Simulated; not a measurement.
# Mg2I4, BLYP with spin-orbit coupling: a self-consistent calculation at fixed positions

Program: an electronic-structure code (development build), plane waves with its own PAW datasets. The cell is a crystal's, with a point defect. It was generated, and needn't be a real material.

## Input

Lengths are in Å, energies in eV and positions fractional. Keys for the starting density, mixing and convergence are left out.

```yaml
crystal:
  lattice:
    - [6.041736, 3.782873, -0.027935]
    - [-1.897452, 3.581158, 0.018623]
    - [3.930908, 0.114258, 7.151613]
  atoms:
    - { symbol: Mg, position: [0.976719, 0.018289, 0.007205] }
    - { symbol: I, position: [0.497978, 0.524413, 0.011294] }
    - { symbol: I, position: [0.038508, 0.625906, 0.253329] }
    - { symbol: I, position: [0.521856, 0.135387, 0.247847] }
    - { symbol: I, position: [0.462407, 0.870104, 0.748674] }
    - { symbol: Mg, position: [0.955645, 0.374371, 0.755599] }
kpoints:
  mp_grid: { grid: [3, 5, 3], shift: [0.0, 0.5, 0.0] }
magnetization:
  noncollinear: true
  spin_orbit: true
scf:
  occupations: { method: fermi_dirac }
hamiltonian:
  pseudopotentials: { kind: paw_fr }
  xc: blyp
basis:
  ecutwfc: 420
```

## Result

- Free energy: -33986.9458 eV per cell, -5664.4910 eV per atom (its zero depends on the PAW datasets)
- Energy extrapolated to zero smearing: -33986.8934 eV per cell
- Valence electrons: 88
- k-points at the start of the run: 23
- Spin: spinor wavefunctions, with every site's spin moment under 0.01 μB

Electrons near each atom are the smooth valence density's integral over a sphere (radii in Å: Mg 1.40, I 1.40). The spheres may overlap, only waves up to 11 Å⁻¹ are summed, and the values aren't ionic charges.

| Atom | Electrons |
|---|---|
| Mg 1 | 8.82 |
| I 2 | 15.22 |
| I 3 | 15.18 |
| I 4 | 15.17 |
| I 5 | 15.11 |
| Mg 6 | 8.78 |

Long-wave Fourier components of the smooth valence density, as its integral over the cell times exp(-iG·r), in electrons:

| h k l | d, Å | Re | Im |
|---|---|---|---|
| 0 0 1 | 7.175 | 24.4 | -7.67 |
| 1 0 0 | 6.391 | -12.1 | -1.42 |
| 1 0 1 | 6.350 | -6.36 | -3.68 |
| 1 0 -1 | 3.984 | -3.92 | 4.93 |
| 1 0 2 | 3.954 | 0.05 | 5.82 |
| 0 1 0 | 3.900 | -1.97 | 3.97 |
| 0 1 -1 | 3.881 | -0.43 | -3.71 |
| 1 1 0 | 3.628 | -2.69 | 1.70 |
| 0 0 2 | 3.587 | -23.5 | -1.47 |
| 2 0 1 | 3.555 | 1.17 | -3.08 |
| 1 -1 1 | 3.410 | -4.69 | 5.02 |
| 1 1 1 | 3.243 | 51.7 | 0.07 |
| 1 1 -1 | 3.232 | -16.1 | -3.16 |
| 2 0 0 | 3.196 | 52.9 | 3.16 |

This state isn't known to be the ground state.
